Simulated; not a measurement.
# F6K2Mn2, a composed functional: a self-consistent calculation at fixed positions

Program: an electronic-structure code (development build), plane waves with its own PAW datasets. The cell is strained, with displaced atoms. It was generated, and needn't be a real material.

## Input

Lengths are in Å, energies in eV and positions fractional. Keys for the starting density, mixing and convergence are left out.

```yaml
crystal:
  lattice:
    - [4.223881, -0.028286, -4.230611]
    - [0.005962, 4.22153, 0.034249]
    - [4.266485, 0.040211, 4.273216]
  atoms:
    - { symbol: F, position: [0.28749, 0.998861, 0.221608] }
    - { symbol: F, position: [0.736214, 0.955463, 0.740087] }
    - { symbol: F, position: [0.987329, 0.466925, 0.034543] }
    - { symbol: F, position: [0.479051, 0.435326, 0.535801] }
    - { symbol: F, position: [0.266481, 0.000364, 0.757182] }
    - { symbol: F, position: [0.739493, 0.034744, 0.269362] }
    - { symbol: K, position: [0.004629, 0.447241, 0.535678] }
    - { symbol: K, position: [0.50261, 0.53973, 0.975425] }
    - { symbol: Mn, position: [0.006461, 0.980445, 0.968169] }
    - { symbol: Mn, position: [0.490485, 0.044517, 0.471237] }
kpoints:
  mp_grid: { grid: [3, 4, 3], shift: [0.5, 0.0, 0.5] }
magnetization:
  spin_polarized: false
scf:
  occupations: { method: fermi_dirac, width: 0.0266 }
  lower_state_search: "off"
hamiltonian:
  pseudopotentials: { kind: paw }
  xc: { exchange: { rpw86: 0.8, pbe: 0.2 }, correlation: lyp }
basis:
  ecutwfc: 420
```

## Result

- Free energy: -15837.7213 eV per cell, -1583.7721 eV per atom (its zero depends on the PAW datasets)
- Energy extrapolated to zero smearing: -15837.6914 eV per cell
- Valence electrons: 90
- k-points at the start of the run: 19
- Spin: not polarised

Electrons near each atom are the smooth valence density's integral over a sphere (radii in Å: F 0.96, K 1.40, Mn 1.40). The spheres may overlap, only waves up to 11 Å⁻¹ are summed, and the values aren't ionic charges.

| Atom | Electrons |
|---|---|
| F 1 | 6.69 |
| F 2 | 6.67 |
| F 3 | 6.66 |
| F 4 | 6.78 |
| F 5 | 6.69 |
| F 6 | 6.68 |
| K 7 | 7.80 |
| K 8 | 7.83 |
| Mn 9 | 14.16 |
| Mn 10 | 15.19 |

Long-wave Fourier components of the smooth valence density, as its integral over the cell times exp(-iG·r), in electrons:

| h k l | d, Å | Re | Im |
|---|---|---|---|
| 0 0 1 | 6.038 | 0.41 | 3.25 |
| 1 0 0 | 5.978 | -3.18 | -1.57 |
| 1 0 -1 | 4.251 | 22.5 | -3.65 |
| 1 0 1 | 4.245 | 23.5 | 2.22 |
| 0 1 0 | 4.221 | 24.1 | -5.72 |
| 0 1 1 | 3.482 | -3.27 | 7.02 |
| 1 -1 0 | 3.464 | -1.99 | -3.18 |
| 0 1 -1 | 3.438 | 3.22 | 10.3 |
| 1 1 0 | 3.433 | -3.43 | 1.24 |
| 1 -1 -1 | 3.020 | 18.8 | -8.14 |
| 0 0 2 | 3.019 | 17.1 | 1.59 |
| 1 1 1 | 2.997 | 19.8 | -4.09 |
| 1 -1 1 | 2.989 | 18.0 | 10.3 |
| 2 0 0 | 2.989 | 20.2 | 4.20 |

This state isn't known to be the ground state.
